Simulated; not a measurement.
# Sn4Ga2Nb10, PBE: a self-consistent calculation at fixed positions

Program: an electronic-structure code (development build), plane waves with its own PAW datasets. The cell is strained, with displaced atoms. It was generated, and needn't be a real material.

## Input

Lengths are in Å, energies in eV and positions fractional. Keys for the starting density, mixing and convergence are left out.

```yaml
crystal:
  lattice:
    - [-0.02576, 0.029164, 5.289471]
    - [5.418592, -5.39768, 2.588582]
    - [5.449847, 5.403176, -2.641255]
  atoms:
    - { symbol: Sn, position: [0.631864, 0.497576, 0.833424] }
    - { symbol: Sn, position: [0.192191, 0.134515, 0.505456] }
    - { symbol: Sn, position: [0.362745, 0.506673, 0.190079] }
    - { symbol: Sn, position: [0.858585, 0.854665, 0.514802] }
    - { symbol: Ga, position: [0.255945, 0.980114, 0.009899] }
    - { symbol: Ga, position: [0.749952, 0.992645, 0.006895] }
    - { symbol: Nb, position: [0.737878, 0.501289, 0.503421] }
    - { symbol: Nb, position: [0.25365, 0.512289, 0.500513] }
    - { symbol: Nb, position: [0.243652, 0.835208, 0.287787] }
    - { symbol: Nb, position: [0.095869, 0.663556, 0.866004] }
    - { symbol: Nb, position: [0.769722, 0.136925, 0.71215] }
    - { symbol: Nb, position: [0.896643, 0.277019, 0.130299] }
    - { symbol: Nb, position: [0.288041, 0.289622, 0.853038] }
    - { symbol: Nb, position: [0.425404, 0.849144, 0.723986] }
    - { symbol: Nb, position: [0.725161, 0.72488, 0.144292] }
    - { symbol: Nb, position: [0.633078, 0.150606, 0.308165] }
kpoints:
  mp_grid: { grid: [4, 3, 3], shift: [0.0, 0.5, 0.0] }
magnetization:
  spin_polarized: false
scf:
  occupations: { method: fermi_dirac }
  lower_state_search: "off"
hamiltonian:
  pseudopotentials: { kind: paw }
  xc: pbe
basis:
  ecutwfc: 420
```

## Result

- Free energy: -77186.9731 eV per cell, -4824.1858 eV per atom (its zero depends on the PAW datasets)
- Energy extrapolated to zero smearing: -77186.7831 eV per cell
- Valence electrons: 212
- k-points at the start of the run: 19
- Spin: not polarised

Electrons near each atom are the smooth valence density's integral over a sphere (radii in Å: Sn 1.40, Ga 1.40, Nb 1.40). The spheres may overlap, only waves up to 11 Å⁻¹ are summed, and the values aren't ionic charges.

| Atom | Electrons |
|---|---|
| Sn 1 | 12.63 |
| Sn 2 | 12.52 |
| Sn 3 | 12.67 |
| Sn 4 | 12.55 |
| Ga 5 | 12.39 |
| Ga 6 | 12.50 |
| Nb 7 | 11.42 |
| Nb 8 | 11.44 |
| Nb 9 | 11.32 |
| Nb 10 | 11.24 |
| Nb 11 | 11.24 |
| Nb 12 | 11.22 |
| Nb 13 | 11.20 |
| Nb 14 | 11.23 |
| Nb 15 | 11.27 |
| Nb 16 | 11.29 |

Long-wave Fourier components of the smooth valence density, as its integral over the cell times exp(-iG·r), in electrons:

| h k l | d, Å | Re | Im |
|---|---|---|---|
| 0 0 1 | 7.675 | 5.08 | 0.72 |
| 0 1 0 | 7.667 | 6.24 | 3.87 |
| 0 1 1 | 5.434 | 7.84 | -0.32 |
| 0 1 -1 | 5.415 | 3.19 | 2.84 |
| 1 0 -1 | 4.774 | -5.13 | 2.54 |
| 1 0 0 | 4.773 | -6.90 | 1.34 |
| 1 1 0 | 4.738 | 14.1 | 4.40 |
| 1 1 -1 | 4.732 | -1.75 | 4.77 |
| 0 0 2 | 3.838 | 9.20 | -0.43 |
| 0 2 0 | 3.833 | 14.5 | -3.03 |
| 1 -1 -1 | 3.601 | -11.4 | 1.89 |
| 1 -1 0 | 3.598 | 4.71 | 3.73 |
| 1 0 -2 | 3.585 | 8.17 | 4.27 |
| 1 0 1 | 3.584 | -4.64 | 0.50 |

This state isn't known to be the ground state.
